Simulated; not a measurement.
# Li4Dy2, PBE: a self-consistent calculation at fixed positions

Program: an electronic-structure code (development build), plane waves with its own PAW datasets. The cell is a known structure type with other elements put in, at an estimated volume. It was generated, and needn't be a real material.

## Input

Lengths are in Å, energies in eV and positions fractional. Keys for the starting density, mixing and convergence are left out.

```yaml
crystal:
  lattice:
    - [0.0, 4.47080658, 4.47080658]
    - [4.47080658, 0.0, 4.47080658]
    - [4.47080658, 4.47080658, 0.0]
  atoms:
    - { symbol: Li, position: [0.625, 0.625, 0.625], spin: 0.0 }
    - { symbol: Li, position: [0.125, 0.625, 0.625], spin: 0.0 }
    - { symbol: Li, position: [0.625, 0.625, 0.125], spin: 0.0 }
    - { symbol: Li, position: [0.625, 0.125, 0.625], spin: 0.0 }
    - { symbol: Dy, position: [0.0, 0.0, 0.0], spin: 5.0 }
    - { symbol: Dy, position: [0.25, 0.25, 0.25], spin: 5.0 }
kpoints:
  mp_grid: { grid: [4, 4, 4], shift: [0.0, 0.0, 0.0] }
magnetization:
  spin_polarized: true
scf:
  occupations: { method: fermi_dirac }
hamiltonian:
  pseudopotentials: { kind: paw }
  xc: pbe
basis:
  ecutwfc: 420
```

## Result

- Free energy: -22029.1302 eV per cell, -3671.5217 eV per atom (its zero depends on the PAW datasets)
- Energy extrapolated to zero smearing: -22028.9345 eV per cell
- Valence electrons: 52
- k-points at the start of the run: 36 (the crystal's symmetry wasn't imposed)
- Spin: collinear
- Total spin moment of the cell: about 9.9 μB

Electrons near each atom are the smooth valence density's integral over a sphere (radii in Å: Li 1.40, Dy 1.40). The spheres may overlap, only waves up to 11 Å⁻¹ are summed, and the values aren't ionic charges. The spin moments are the program's own, from other spheres that don't overlap.

| Atom | Electrons | Spin moment, μB |
|---|---|---|
| Li 1 | 2.46 | 0.04 |
| Li 2 | 2.46 | 0.04 |
| Li 3 | 2.46 | 0.04 |
| Li 4 | 2.46 | 0.04 |
| Dy 5 | 17.67 | 4.62 |
| Dy 6 | 17.67 | 4.62 |

Long-wave Fourier components of the smooth valence density, as its integral over the cell times exp(-iG·r), in electrons:

| h k l | d, Å | Re | Im |
|---|---|---|---|
| 0 0 1 | 5.162 | 13.1 | -13.1 |
| 0 1 0 | 5.162 | 13.1 | -13.1 |
| 1 0 0 | 5.162 | 13.1 | -13.1 |
| 1 1 1 | 5.162 | 13.1 | 13.1 |
| 1 2 1 | 3.161 | 26.0 | 0.00 |
| 2 1 1 | 3.161 | 26.0 | 0.00 |
| 0 1 -1 | 3.161 | 26.0 | 0.00 |
| 1 0 -1 | 3.161 | 26.0 | 0.00 |
| 1 1 2 | 3.161 | 26.0 | 0.00 |
| 1 -1 0 | 3.161 | 26.0 | 0.00 |
| 0 1 2 | 2.696 | 14.1 | 14.1 |
| 0 2 1 | 2.696 | 14.1 | 14.1 |
| 1 0 2 | 2.696 | 14.1 | 14.1 |
| 1 1 -1 | 2.696 | 14.1 | -14.1 |

This state isn't known to be the ground state. An open f shell has many self-consistent states, and a run often ends in a higher one.
